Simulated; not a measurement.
# YRh5, r2SCAN with spin-orbit coupling: a self-consistent calculation at fixed positions

Program: an electronic-structure code (development build), plane waves with its own PAW datasets. The cell is a known structure type with other elements put in, at an estimated volume. It was generated, and needn't be a real material.

## Input

Lengths are in Å, energies in eV and positions fractional. Keys for the starting density, mixing and convergence are left out.

```yaml
crystal:
  lattice:
    - [5.233997, 0.0, 0.0]
    - [-2.616999, 4.532775, 0.0]
    - [0.0, 0.0, 4.147854]
  atoms:
    - { symbol: "Y", position: [0.0, 0.0, 0.0] }
    - { symbol: Rh, position: [0.3333, 0.6667, 0.0] }
    - { symbol: Rh, position: [0.6666, 0.3333, 0.0] }
    - { symbol: Rh, position: [0.5, 0.0, 0.5] }
    - { symbol: Rh, position: [0.5, 0.5, 0.5] }
    - { symbol: Rh, position: [0.0, 0.5, 0.5] }
kpoints:
  mp_grid: { grid: [4, 4, 4], shift: [0.0, 0.0, 0.5] }
magnetization:
  noncollinear: true
  spin_orbit: true
scf:
  occupations: { method: fermi_dirac }
hamiltonian:
  pseudopotentials: { kind: paw_fr }
  xc: r2scan
basis:
  ecutwfc: 500
```

## Result

- Free energy: -35898.8970 eV per cell, -5983.1495 eV per atom (its zero depends on the PAW datasets)
- Energy extrapolated to zero smearing: -35898.7726 eV per cell
- Valence electrons: 96
- k-points at the start of the run: 14
- Spin: spinor wavefunctions, with every site's spin moment under 0.01 μB

Electrons near each atom are the smooth valence density's integral over a sphere (radii in Å: Y 1.40, Rh 1.40). The spheres may overlap, only waves up to 11 Å⁻¹ are summed, and the values aren't ionic charges.

| Atom | Electrons |
|---|---|
| Y 1 | 8.78 |
| Rh 2 | 16.55 |
| Rh 3 | 16.55 |
| Rh 4 | 16.53 |
| Rh 5 | 16.53 |
| Rh 6 | 16.53 |

Long-wave Fourier components of the smooth valence density, as its integral over the cell times exp(-iG·r), in electrons:

| h k l | d, Å | Re | Im |
|---|---|---|---|
| 0 1 0 | 4.533 | -19.9 | 0.00 |
| 1 0 0 | 4.533 | -19.9 | 0.00 |
| 1 -1 0 | 4.533 | -19.9 | 0.00 |
| 0 0 1 | 4.148 | -6.00 | 0.00 |
| 0 1 1 | 3.060 | 5.27 | 0.00 |
| 0 1 -1 | 3.060 | 5.27 | 0.00 |
| 1 0 1 | 3.060 | 5.26 | 0.00 |
| 1 0 -1 | 3.060 | 5.26 | 0.00 |
| 1 -1 1 | 3.060 | 5.26 | 0.00 |
| 1 -1 -1 | 3.060 | 5.26 | 0.00 |
| 1 -2 0 | 2.617 | 13.6 | 0.01 |
| 1 1 0 | 2.617 | 13.6 | 0.01 |
| 2 -1 0 | 2.617 | 13.6 | 0.01 |
| 0 2 0 | 2.266 | 19.4 | 0.00 |

This state isn't known to be the ground state.
